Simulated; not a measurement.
# F6Cr2Rb2, PBE: a self-consistent calculation at fixed positions

Program: an electronic-structure code (development build), plane waves with its own PAW datasets. The cell is disordered. It was generated, and needn't be a real material.

## Input

Lengths are in Å, energies in eV and positions fractional. Keys for the starting density, mixing and convergence are left out.

```yaml
crystal:
  lattice:
    - [6.118912, 0.746725, -0.20667]
    - [-0.458357, 6.490807, -0.198378]
    - [0.81529, -0.323202, 4.982843]
  atoms:
    - { symbol: F, position: [0.139321, 0.69595, 0.030773] }
    - { symbol: F, position: [0.474015, 0.990563, 0.284833] }
    - { symbol: F, position: [0.102529, 0.357375, 0.073905] }
    - { symbol: F, position: [0.887976, 0.804882, 0.351917] }
    - { symbol: F, position: [0.338412, 0.452434, 0.959144] }
    - { symbol: F, position: [0.416472, 0.830687, 0.996908] }
    - { symbol: Cr, position: [0.705614, 0.229544, 0.325066] }
    - { symbol: Cr, position: [0.123678, 0.040242, 0.178658] }
    - { symbol: Rb, position: [0.311401, 0.644635, 0.486283] }
    - { symbol: Rb, position: [0.771515, 0.548088, 0.864795] }
kpoints:
  mp_grid: { grid: [3, 3, 4], shift: [0.5, 0.0, 0.0] }
magnetization:
  spin_polarized: false
scf:
  occupations: { method: methfessel_paxton, width: 0.175 }
  lower_state_search: "off"
hamiltonian:
  pseudopotentials: { kind: paw }
  xc: pbe
basis:
  ecutwfc: 420
```

## Result

- Free energy: -18127.4129 eV per cell, -1812.7413 eV per atom (its zero depends on the PAW datasets)
- Energy extrapolated to zero smearing: -18127.4044 eV per cell
- Valence electrons: 88
- k-points at the start of the run: 19
- Spin: not polarised

Electrons near each atom are the smooth valence density's integral over a sphere (radii in Å: F 0.96, Cr 1.40, Rb 1.40). The spheres may overlap, only waves up to 11 Å⁻¹ are summed, and the values aren't ionic charges.

| Atom | Electrons |
|---|---|
| F 1 | 6.64 |
| F 2 | 6.63 |
| F 3 | 6.61 |
| F 4 | 6.60 |
| F 5 | 6.64 |
| F 6 | 6.66 |
| Cr 7 | 12.69 |
| Cr 8 | 12.68 |
| Rb 9 | 7.49 |
| Rb 10 | 7.49 |

Long-wave Fourier components of the smooth valence density, as its integral over the cell times exp(-iG·r), in electrons:

| h k l | d, Å | Re | Im |
|---|---|---|---|
| 0 1 0 | 6.460 | 1.67 | 4.30 |
| 1 0 0 | 6.111 | 2.52 | -11.1 |
| 0 0 1 | 4.992 | 17.2 | -30.4 |
| 1 1 0 | 4.591 | 10.1 | -0.73 |
| 1 -1 0 | 4.301 | -10.8 | -0.03 |
| 0 1 -1 | 4.184 | 1.62 | 23.6 |
| 1 0 1 | 4.128 | 4.58 | -22.9 |
| 0 1 1 | 3.752 | -15.1 | -18.8 |
| 1 0 -1 | 3.648 | 5.85 | -11.8 |
| 1 -1 1 | 3.558 | -0.19 | 8.38 |
| 1 1 1 | 3.404 | -4.56 | -14.9 |
| 1 1 -1 | 3.355 | -7.26 | -4.10 |
| 0 2 0 | 3.230 | -1.20 | -0.09 |
| 2 0 0 | 3.055 | -7.71 | -3.63 |

This state isn't known to be the ground state.
